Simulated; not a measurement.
# Ni5Tb, PBE +U: a self-consistent calculation at fixed positions

Program: an electronic-structure code (development build), plane waves with its own PAW datasets. The cell is strained, with displaced atoms. It was generated, and needn't be a real material.

## Input

Lengths are in Å, energies in eV and positions fractional. Keys for the starting density, mixing and convergence are left out.

```yaml
crystal:
  lattice:
    - [5.023727, -0.030844, 0.047735]
    - [-2.538576, 4.434084, -0.074758]
    - [0.038683, -0.047621, 3.894076]
  atoms:
    - { symbol: Ni, position: [0.506427, 0.005324, 0.503454] }
    - { symbol: Ni, position: [0.501314, 0.491548, 0.505511] }
    - { symbol: Ni, position: [0.001497, 0.506521, 0.503678] }
    - { symbol: Ni, position: [0.324605, 0.666424, 0.002477] }
    - { symbol: Ni, position: [0.67344, 0.335565, 0.01104] }
    - { symbol: Tb, position: [0.003866, 0.002971, 0.989502] }
kpoints:
  mp_grid: { grid: [4, 4, 5], shift: [0.0, 0.0, 0.0] }
magnetization:
  spin_polarized: true
scf:
  occupations: { method: fermi_dirac, width: 0.1446 }
hamiltonian:
  pseudopotentials: { kind: paw }
  xc: pbe
  hubbard:
    projectors: all-electron-ortho-atomic
    sites:
      - { species: Ni, l: d, u_eff: 3.47 }
      - { species: Tb, l: f, u_eff: 2.93 }
basis:
  ecutwfc: 420
```

## Result

- Free energy: -39135.7611 eV per cell, -6522.6268 eV per atom (its zero depends on the PAW datasets)
- Energy extrapolated to zero smearing: -39135.6115 eV per cell
- Valence electrons: 109
- k-points at the start of the run: 42
- Spin: collinear
- Total spin moment of the cell: about 4.1 μB

Electrons near each atom are the smooth valence density's integral over a sphere (radii in Å: Ni 1.38, Tb 1.40). The spheres may overlap, only waves up to 11 Å⁻¹ are summed, and the values aren't ionic charges. The spin moments are the program's own, from other spheres that don't overlap.

| Atom | Electrons | Spin moment, μB |
|---|---|---|
| Ni 1 | 17.82 | -0.53 |
| Ni 2 | 17.82 | -0.55 |
| Ni 3 | 17.85 | -0.54 |
| Ni 4 | 17.83 | -0.44 |
| Ni 5 | 17.87 | -0.43 |
| Tb 6 | 16.70 | 6.08 |

Long-wave Fourier components of the smooth valence density, as its integral over the cell times exp(-iG·r), in electrons:

| h k l | d, Å | Re | Im |
|---|---|---|---|
| 0 1 0 | 4.418 | -17.1 | -0.89 |
| 1 -1 0 | 4.389 | -18.0 | -1.64 |
| 1 0 0 | 4.344 | -15.6 | 0.17 |
| 0 0 1 | 3.893 | -1.51 | 0.82 |
| 0 1 -1 | 2.955 | 11.7 | -0.33 |
| 1 -1 1 | 2.954 | 9.78 | 2.17 |
| 1 0 1 | 2.906 | 12.9 | -0.08 |
| 1 0 -1 | 2.892 | 11.6 | -1.71 |
| 0 1 1 | 2.887 | 10.3 | 1.35 |
| 1 -1 -1 | 2.872 | 10.7 | -0.26 |
| 1 -2 0 | 2.554 | 22.4 | 2.60 |
| 1 1 0 | 2.527 | 22.2 | 1.68 |
| 2 -1 0 | 2.511 | 22.0 | 0.17 |
| 0 2 0 | 2.209 | 31.4 | -0.67 |

This state isn't known to be the ground state. An open f shell has many self-consistent states, and a run often ends in a higher one.
